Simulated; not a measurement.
# IrNd2In8, PBE: a self-consistent calculation at fixed positions

Program: an electronic-structure code (development build), plane waves with its own PAW datasets. The cell is a known structure type with other elements put in, then strained and with its atoms displaced. It was generated, and needn't be a real material.

## Input

Lengths are in Å, energies in eV and positions fractional. Keys for the starting density, mixing and convergence are left out.

```yaml
crystal:
  lattice:
    - [4.593041, -0.044102, 0.012236]
    - [-0.044102, 4.563478, -0.087417]
    - [0.032012, -0.228702, 12.304692]
  atoms:
    - { symbol: Ir, position: [0.982126, 0.001432, 0.494929] }
    - { symbol: Nd, position: [0.00034, 0.028599, 0.810154] }
    - { symbol: Nd, position: [0.999748, 0.982207, 0.193633] }
    - { symbol: In, position: [0.496047, 0.994577, 0.017636] }
    - { symbol: In, position: [0.968152, 0.485476, 0.993055] }
    - { symbol: In, position: [0.969097, 0.529925, 0.615362] }
    - { symbol: In, position: [0.439865, 0.994427, 0.604127] }
    - { symbol: In, position: [0.964126, 0.475324, 0.395335] }
    - { symbol: In, position: [0.480542, 0.974744, 0.393994] }
    - { symbol: In, position: [0.498503, 0.506506, 0.802263] }
    - { symbol: In, position: [0.485423, 0.505844, 0.19083] }
kpoints:
  mp_grid: { grid: [4, 4, 2], shift: [0.5, 0.0, 0.0] }
magnetization:
  spin_polarized: false
scf:
  occupations: { method: fermi_dirac }
  lower_state_search: "off"
hamiltonian:
  pseudopotentials: { kind: paw }
  xc: pbe
basis:
  ecutwfc: 420
```

## Result

- Free energy: -71379.6905 eV per cell, -6489.0628 eV per atom (its zero depends on the PAW datasets)
- Energy extrapolated to zero smearing: -71379.0952 eV per cell
- Valence electrons: 149
- k-points at the start of the run: 16
- Spin: not polarised

Electrons near each atom are the smooth valence density's integral over a sphere (radii in Å: Ir 1.40, Nd 1.40, In 1.40). The spheres may overlap, only waves up to 11 Å⁻¹ are summed, and the values aren't ionic charges.

| Atom | Electrons |
|---|---|
| Ir 1 | 16.32 |
| Nd 2 | 11.59 |
| Nd 3 | 11.59 |
| In 4 | 11.50 |
| In 5 | 11.50 |
| In 6 | 11.64 |
| In 7 | 11.71 |
| In 8 | 11.70 |
| In 9 | 11.72 |
| In 10 | 11.49 |
| In 11 | 11.51 |

Long-wave Fourier components of the smooth valence density, as its integral over the cell times exp(-iG·r), in electrons:

| h k l | d, Å | Re | Im |
|---|---|---|---|
| 0 0 1 | 12.298 | -12.4 | -0.76 |
| 0 0 2 | 6.149 | 12.5 | -1.08 |
| 1 0 0 | 4.592 | 13.1 | 1.47 |
| 0 1 0 | 4.560 | 12.9 | 1.66 |
| 0 1 -1 | 4.329 | -14.9 | 0.63 |
| 1 0 1 | 4.309 | -12.3 | 2.31 |
| 1 0 -1 | 4.295 | -13.7 | -1.29 |
| 0 1 1 | 4.224 | -12.4 | -4.74 |
| 0 0 3 | 4.099 | -10.2 | -4.34 |
| 0 1 -2 | 3.731 | 10.8 | 0.51 |
| 1 0 2 | 3.688 | 9.20 | 6.61 |
| 1 0 -2 | 3.671 | 15.3 | -0.30 |
| 0 1 2 | 3.599 | 17.9 | -1.52 |
| 1 -1 0 | 3.267 | -6.55 | -3.62 |

This state isn't known to be the ground state.
